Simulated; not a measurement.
# BaPbGe3, a composed functional: a self-consistent calculation at fixed positions

Program: an electronic-structure code (development build), plane waves with its own PAW datasets. The cell is a known structure type with other elements put in, at an estimated volume. It was generated, and needn't be a real material.

## Input

Lengths are in Å, energies in eV and positions fractional. Keys for the starting density, mixing and convergence are left out.

```yaml
crystal:
  lattice:
    - [0.0, 4.82328, 0.0]
    - [4.82328, 0.0, 0.0]
    - [2.41164, 2.41164, -5.408223]
  atoms:
    - { symbol: Ba, position: [0.0, 0.0, 0.0] }
    - { symbol: Pb, position: [0.6479, 0.6479, 0.7042] }
    - { symbol: Ge, position: [0.4004, 0.4004, 0.1992] }
    - { symbol: Ge, position: [0.7537, 0.2537, 0.4926] }
    - { symbol: Ge, position: [0.2537, 0.7537, 0.4926] }
kpoints:
  mp_grid: { grid: [4, 4, 4], shift: [0.0, 0.0, 0.0] }
magnetization:
  spin_polarized: false
scf:
  occupations: { method: gaussian, width: 0.0912 }
  lower_state_search: "off"
hamiltonian:
  pseudopotentials: { kind: paw }
  xc: { exchange: { pbe: 0.52, slater: 0.48 }, correlation: lda }
basis:
  ecutwfc: 420
```

## Result

- Free energy: -30538.4351 eV per cell, -6107.6870 eV per atom (its zero depends on the PAW datasets)
- Energy extrapolated to zero smearing: -30538.4278 eV per cell
- Valence electrons: 66
- k-points at the start of the run: 13
- Spin: not polarised

Electrons near each atom are the smooth valence density's integral over a sphere (radii in Å: Ba 1.40, Pb 1.40, Ge 1.40). The spheres may overlap, only waves up to 11 Å⁻¹ are summed, and the values aren't ionic charges.

| Atom | Electrons |
|---|---|
| Ba 1 | 7.43 |
| Pb 2 | 12.38 |
| Ge 3 | 12.86 |
| Ge 4 | 12.91 |
| Ge 5 | 12.91 |

Long-wave Fourier components of the smooth valence density, as its integral over the cell times exp(-iG·r), in electrons:

| h k l | d, Å | Re | Im |
|---|---|---|---|
| 0 0 1 | 5.408 | -17.0 | -2.02 |
| 0 1 0 | 4.405 | -9.75 | 1.39 |
| 0 1 1 | 4.405 | -9.75 | -1.39 |
| 1 0 0 | 4.405 | -9.75 | 1.39 |
| 1 0 1 | 4.405 | -9.75 | -1.39 |
| 1 1 1 | 3.411 | 2.27 | 0.00 |
| 1 -1 0 | 3.411 | 2.27 | 0.00 |
| 0 1 2 | 2.888 | 12.8 | 6.53 |
| 0 1 -1 | 2.888 | 12.8 | -6.53 |
| 1 0 2 | 2.888 | 12.8 | 6.53 |
| 1 0 -1 | 2.888 | 12.8 | -6.53 |
| 1 1 0 | 2.885 | 23.0 | 1.18 |
| 1 1 2 | 2.885 | 23.0 | -1.18 |
| 1 -1 1 | 2.885 | 23.0 | -1.18 |

This state isn't known to be the ground state.
